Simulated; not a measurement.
# Tb2O4, r2SCAN +U: a self-consistent calculation at fixed positions

Program: an electronic-structure code (development build), plane waves with its own PAW datasets. The cell is a known structure type with other elements put in, at an estimated volume. It was generated, and needn't be a real material.

## Input

Lengths are in Å, energies in eV and positions fractional. Keys for the starting density, mixing and convergence are left out.

```yaml
crystal:
  lattice:
    - [2.61355403, 2.61355403, 0.0]
    - [-2.61355403, 2.61355403, 0.0]
    - [0.0, 0.0, 5.22710807]
  atoms:
    - { symbol: Tb, position: [0.0, 0.0, 0.0], spin: 7.0 }
    - { symbol: Tb, position: [0.5, 0.5, 0.5], spin: 7.0 }
    - { symbol: O, position: [0.5, 0.0, 0.25] }
    - { symbol: O, position: [0.0, 0.5, 0.75] }
    - { symbol: O, position: [0.5, 0.0, 0.75] }
    - { symbol: O, position: [0.0, 0.5, 0.25] }
kpoints:
  mp_grid: { grid: [5, 5, 4], shift: [0.5, 0.5, 0.5] }
magnetization:
  spin_polarized: true
scf:
  occupations: { method: gaussian, width: 0.0282 }
  lower_state_search: full
hamiltonian:
  pseudopotentials: { kind: paw }
  xc: r2scan
  hubbard:
    projectors: all-electron-ortho-atomic
    sites: [{ species: Tb, l: f, u_eff: 4.34 }]
basis:
  ecutwfc: 500
```

## Result

- Free energy: -22195.7377 eV per cell, -3699.2896 eV per atom (its zero depends on the PAW datasets)
- Energy extrapolated to zero smearing: -22195.7377 eV per cell
- Valence electrons: 62
- k-points at the start of the run: 50 (the crystal's symmetry wasn't imposed)
- Spin: collinear
- Total spin moment of the cell: about 0.0 μB

Electrons near each atom are the smooth valence density's integral over a sphere (radii in Å: Tb 1.40, O 0.95). The spheres may overlap, only waves up to 11 Å⁻¹ are summed, and the values aren't ionic charges. The spin moments are the program's own, from other spheres that don't overlap.

| Atom | Electrons | Spin moment, μB |
|---|---|---|
| Tb 1 | 16.79 | -6.57 |
| Tb 2 | 16.79 | 6.57 |
| O 3 | 5.78 | 0.00 |
| O 4 | 5.78 | 0.00 |
| O 5 | 5.78 | 0.00 |
| O 6 | 5.78 | 0.00 |

Long-wave Fourier components of the smooth valence density, as its integral over the cell times exp(-iG·r), in electrons:

| h k l | d, Å | Re | Im |
|---|---|---|---|
| 0 1 1 | 3.018 | 22.8 | 0.00 |
| 0 1 -1 | 3.018 | 22.8 | 0.00 |
| 1 0 1 | 3.018 | 22.8 | 0.00 |
| 1 0 -1 | 3.018 | 22.8 | 0.00 |
| 0 0 2 | 2.614 | 3.50 | 0.00 |
| 1 1 0 | 2.614 | 3.51 | 0.00 |
| 1 -1 0 | 2.614 | 3.51 | 0.00 |
| 1 1 2 | 1.848 | 24.0 | 0.00 |
| 1 1 -2 | 1.848 | 24.0 | 0.00 |
| 1 -1 2 | 1.848 | 24.0 | 0.00 |
| 1 -1 -2 | 1.848 | 24.0 | 0.00 |
| 0 2 0 | 1.848 | 24.0 | 0.00 |
| 2 0 0 | 1.848 | 24.0 | 0.00 |
| 0 1 3 | 1.576 | 9.85 | 0.00 |

This state isn't known to be the ground state. An open f shell has many self-consistent states, and a run often ends in a higher one.
